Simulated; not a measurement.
# DyRu3Ni2, PBE: a self-consistent calculation at fixed positions

Program: an electronic-structure code (development build), plane waves with its own PAW datasets. The cell is a known structure type with other elements put in, then strained and with its atoms displaced. It was generated, and needn't be a real material.

## Input

Lengths are in Å, energies in eV and positions fractional. Keys for the starting density, mixing and convergence are left out.

```yaml
crystal:
  lattice:
    - [5.700995, -0.026268, -0.068021]
    - [-2.873247, 5.019654, 0.033626]
    - [-0.03734, -0.000244, 3.220292]
  atoms:
    - { symbol: Dy, position: [0.006394, 0.011953, 0.006593] }
    - { symbol: Ru, position: [0.504413, 0.000536, 0.49681] }
    - { symbol: Ru, position: [0.494623, 0.500844, 0.528253] }
    - { symbol: Ru, position: [0.996881, 0.507408, 0.489101] }
    - { symbol: Ni, position: [0.328875, 0.671177, 0.021146] }
    - { symbol: Ni, position: [0.658544, 0.331081, 0.012385] }
kpoints:
  mp_grid: { grid: [4, 4, 6], shift: [0.5, 0.0, 0.0] }
magnetization:
  spin_polarized: false
scf:
  occupations: { method: fermi_dirac }
  lower_state_search: "off"
hamiltonian:
  pseudopotentials: { kind: paw }
  xc: pbe
basis:
  ecutwfc: 420
```

## Result

- Free energy: -39914.6380 eV per cell, -6652.4397 eV per atom (its zero depends on the PAW datasets)
- Energy extrapolated to zero smearing: -39914.1370 eV per cell
- Valence electrons: 104
- k-points at the start of the run: 48
- Spin: not polarised

Electrons near each atom are the smooth valence density's integral over a sphere (radii in Å: Dy 1.40, Ru 1.40, Ni 1.38). The spheres may overlap, only waves up to 11 Å⁻¹ are summed, and the values aren't ionic charges.

| Atom | Electrons |
|---|---|
| Dy 1 | 17.85 |
| Ru 2 | 15.37 |
| Ru 3 | 15.37 |
| Ru 4 | 15.39 |
| Ni 5 | 18.64 |
| Ni 6 | 18.62 |

Long-wave Fourier components of the smooth valence density, as its integral over the cell times exp(-iG·r), in electrons:

| h k l | d, Å | Re | Im |
|---|---|---|---|
| 0 1 0 | 5.006 | -12.2 | -0.49 |
| 1 -1 0 | 4.973 | -13.0 | -0.22 |
| 1 0 0 | 4.934 | -13.1 | -1.13 |
| 0 0 1 | 3.220 | 10.6 | -2.60 |
| 1 -2 0 | 2.892 | 29.4 | 3.61 |
| 1 1 0 | 2.869 | 29.3 | 0.25 |
| 2 -1 0 | 2.850 | 29.3 | 0.28 |
| 1 -1 -1 | 2.728 | 7.13 | -3.50 |
| 1 0 -1 | 2.722 | 7.91 | 0.05 |
| 0 1 -1 | 2.708 | 7.28 | -0.98 |
| 0 1 1 | 2.708 | 8.49 | -1.58 |
| 1 -1 1 | 2.678 | 7.83 | 2.97 |
| 1 0 1 | 2.671 | 6.46 | -2.09 |
| 0 2 0 | 2.503 | 21.4 | -2.32 |

This state isn't known to be the ground state.
